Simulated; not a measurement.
# Se6In4, PBEsol with spin-orbit coupling: a self-consistent calculation at fixed positions

Program: an electronic-structure code (development build), plane waves with its own PAW datasets. The cell is a known structure type with other elements put in, at an estimated volume. It was generated, and needn't be a real material.

## Input

Lengths are in Å, energies in eV and positions fractional. Keys for the starting density, mixing and convergence are left out.

```yaml
crystal:
  lattice:
    - [0.0, 7.087063, 0.0]
    - [6.149843, -3.543531, 0.0]
    - [3.981623, 0.0, -6.600425]
  atoms:
    - { symbol: Se, position: [0.75, 0.3334, 0.0] }
    - { symbol: Se, position: [0.5834, 0.3334, 0.5] }
    - { symbol: Se, position: [0.0833, 0.0, 0.0] }
    - { symbol: Se, position: [0.9167, 0.0, 0.5] }
    - { symbol: Se, position: [0.4166, 0.6666, 0.0] }
    - { symbol: Se, position: [0.25, 0.6666, 0.5] }
    - { symbol: In, position: [0.4583, 0.0832, 0.875] }
    - { symbol: In, position: [0.6249, 0.0832, 0.375] }
    - { symbol: In, position: [0.125, 0.4166, 0.875] }
    - { symbol: In, position: [0.2916, 0.4166, 0.375] }
kpoints:
  mp_grid: { grid: [3, 4, 3], shift: [0.5, 0.0, 0.5] }
magnetization:
  noncollinear: true
  spin_orbit: true
scf:
  occupations: { method: fermi_dirac }
hamiltonian:
  pseudopotentials: { kind: paw_fr }
  xc: pbesol
basis:
  ecutwfc: 420
```

## Result

- Free energy: -54658.9354 eV per cell, -5465.8935 eV per atom (its zero depends on the PAW datasets)
- Energy extrapolated to zero smearing: -54658.9348 eV per cell
- Valence electrons: 148
- k-points at the start of the run: 19
- Spin: spinor wavefunctions, with every site's spin moment under 0.01 μB

Electrons near each atom are the smooth valence density's integral over a sphere (radii in Å: Se 1.40, In 1.40). The spheres may overlap, only waves up to 11 Å⁻¹ are summed, and the values aren't ionic charges.

| Atom | Electrons |
|---|---|
| Se 1 | 15.17 |
| Se 2 | 15.17 |
| Se 3 | 15.01 |
| Se 4 | 15.01 |
| Se 5 | 15.17 |
| Se 6 | 15.17 |
| In 7 | 11.67 |
| In 8 | 11.67 |
| In 9 | 11.66 |
| In 10 | 11.66 |

Long-wave Fourier components of the smooth valence density, as the integral over the cell of the density times exp(-iG·r), in electrons:

| h k l | d, Å | Re | Im |
|---|---|---|---|
| 1 0 0 | 5.880 | -13.0 | -13.3 |
| 1 -1 0 | 5.880 | -13.0 | 13.3 |
| 0 1 0 | 5.266 | 0.27 | -20.9 |
| 1 0 1 | 5.197 | 10.4 | -0.16 |
| 1 -1 -1 | 5.197 | -10.4 | -0.16 |
| 1 0 -1 | 3.871 | -0.01 | -8.99 |
| 1 -1 1 | 3.871 | 0.01 | -8.99 |
| 0 1 2 | 3.823 | 17.7 | -0.01 |
| 1 1 1 | 3.548 | -0.01 | -53.2 |
| 1 -2 -1 | 3.548 | 0.01 | -53.2 |
| 2 -1 0 | 3.543 | 53.2 | 0.00 |
| 1 0 2 | 3.315 | 9.74 | -9.87 |
| 1 -1 -2 | 3.315 | 9.74 | 9.87 |
| 0 0 2 | 3.300 | 69.4 | 32.6 |

This state isn't known to be the ground state.
